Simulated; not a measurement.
# Ni2S2Tl, r2SCAN +U: a self-consistent calculation at fixed positions

Program: an electronic-structure code (development build), plane waves with its own PAW datasets. The cell matches entry 1538745 of the Crystallography Open Database, at 1.016 times its volume per atom.

## Input

Lengths are in Å, energies in eV and positions fractional. Keys for the starting density, mixing and convergence are left out.

```yaml
crystal:
  lattice:
    - [-1.90593147, 1.90593147, 6.41844537]
    - [1.90593147, -1.90593147, 6.41844537]
    - [1.90593147, 1.90593147, -6.41844537]
  atoms:
    - { symbol: Ni, position: [0.75, 0.25, 0.5] }
    - { symbol: Ni, position: [0.25, 0.75, 0.5] }
    - { symbol: S, position: [0.36, 0.36, 0.0] }
    - { symbol: S, position: [0.64, 0.64, 0.0] }
    - { symbol: Tl, position: [0.0, 0.0, 0.0] }
kpoints:
  mp_grid: { grid: [5, 5, 7], shift: [0.0, 0.0, 0.5] }
magnetization:
  spin_polarized: true
scf:
  occupations: { method: fermi_dirac }
hamiltonian:
  pseudopotentials: { kind: paw }
  xc: r2scan
  hubbard:
    projectors: all-electron-ortho-atomic
    sites: [{ species: Ni, l: d, u_eff: 5.82 }]
basis:
  ecutwfc: 500
```

## Result

- Free energy: -24959.3919 eV per cell, -4991.8784 eV per atom (its zero depends on the PAW datasets)
- Energy extrapolated to zero smearing: -24959.3905 eV per cell
- Valence electrons: 61
- k-points at the start of the run: 88 (the crystal's symmetry wasn't imposed)
- Spin: collinear
- Total spin moment of the cell: about 3.0 μB

Electrons near each atom are the smooth valence density's integral over a sphere (radii in Å: Ni 1.38, S 1.32, Tl 1.40). The spheres may overlap, only waves up to 11 Å⁻¹ are summed, and the values aren't ionic charges. The spin moments are the program's own, from other spheres that don't overlap.

| Atom | Electrons | Spin moment, μB |
|---|---|---|
| Ni 1 | 17.38 | 1.70 |
| Ni 2 | 17.68 | 1.00 |
| S 3 | 5.48 | 0.07 |
| S 4 | 5.48 | 0.07 |
| Tl 5 | 11.21 | 0.01 |

Long-wave Fourier components of the smooth valence density, as its integral over the cell times exp(-iG·r), in electrons:

| h k l | d, Å | Re | Im |
|---|---|---|---|
| 1 1 -1 | 6.418 | -24.3 | 0.00 |
| 1 0 -1 | 3.654 | 3.77 | 0.22 |
| 0 1 0 | 3.654 | 3.80 | 0.23 |
| 0 1 -1 | 3.654 | 3.77 | -0.22 |
| 1 0 0 | 3.654 | 3.80 | -0.23 |
| 2 2 -2 | 3.209 | 29.8 | 0.00 |
| 2 1 -2 | 2.846 | 10.8 | -0.18 |
| 1 2 -2 | 2.846 | 10.8 | 0.18 |
| 1 2 -1 | 2.846 | 10.8 | -0.22 |
| 2 1 -1 | 2.846 | 10.8 | 0.22 |
| 0 0 1 | 2.695 | -15.2 | 0.00 |
| 1 -1 0 | 2.695 | -15.1 | 0.04 |
| 0 2 -1 | 2.485 | 29.3 | 0.03 |
| 1 1 -2 | 2.485 | 29.3 | 0.00 |

This state isn't known to be the ground state.
